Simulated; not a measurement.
# Ti3Au, PBE: a self-consistent calculation at fixed positions

Program: an electronic-structure code (development build), plane waves with its own PAW datasets. The cell is strained, with displaced atoms. It was generated, and needn't be a real material.

## Input

Lengths are in Å, energies in eV and positions fractional. Keys for the starting density, mixing and convergence are left out.

```yaml
crystal:
  lattice:
    - [4.075635, -0.014687, -0.018876]
    - [-0.014687, 4.024028, 0.038366]
    - [-0.018876, 0.038366, 4.153634]
  atoms:
    - { symbol: Ti, position: [0.01861, 0.495274, 0.457542] }
    - { symbol: Ti, position: [0.477907, 0.020139, 0.525076] }
    - { symbol: Ti, position: [0.482978, 0.541846, 0.002214] }
    - { symbol: Au, position: [0.987851, 0.006487, 0.019089] }
kpoints:
  mp_grid: { grid: [5, 5, 4], shift: [0.0, 0.0, 0.0] }
magnetization:
  spin_polarized: false
scf:
  occupations: { method: fermi_dirac }
  lower_state_search: "off"
hamiltonian:
  pseudopotentials: { kind: paw }
  xc: pbe
basis:
  ecutwfc: 420
```

## Result

- Free energy: -20649.1395 eV per cell, -5162.2849 eV per atom (its zero depends on the PAW datasets)
- Energy extrapolated to zero smearing: -20649.0378 eV per cell
- Valence electrons: 55
- k-points at the start of the run: 51
- Spin: not polarised

Electrons near each atom are the smooth valence density's integral over a sphere (radii in Å: Ti 1.40, Au 1.40). The spheres may overlap, only waves up to 11 Å⁻¹ are summed, and the values aren't ionic charges.

| Atom | Electrons |
|---|---|
| Ti 1 | 10.97 |
| Ti 2 | 10.93 |
| Ti 3 | 10.94 |
| Au 4 | 18.07 |

Long-wave Fourier components of the smooth valence density, as its integral over the cell times exp(-iG·r), in electrons:

| h k l | d, Å | Re | Im |
|---|---|---|---|
| 0 0 1 | 4.153 | 5.86 | -2.85 |
| 1 0 0 | 4.075 | 5.52 | -2.18 |
| 0 1 0 | 4.023 | 5.67 | 0.34 |
| 1 0 -1 | 2.922 | 4.38 | 6.15 |
| 0 1 1 | 2.917 | 4.41 | 4.20 |
| 1 0 1 | 2.896 | 4.38 | -2.31 |
| 1 -1 0 | 2.873 | 4.01 | 3.06 |
| 0 1 -1 | 2.863 | 4.22 | 0.75 |
| 1 1 0 | 2.853 | 4.13 | -0.13 |
| 1 -1 -1 | 2.385 | 25.0 | 4.38 |
| 1 1 1 | 2.359 | 26.1 | -1.55 |
| 1 1 -1 | 2.344 | 25.5 | -0.48 |
| 1 -1 1 | 2.341 | 25.7 | 3.28 |
| 0 0 2 | 2.076 | 21.3 | -0.88 |

This state isn't known to be the ground state.
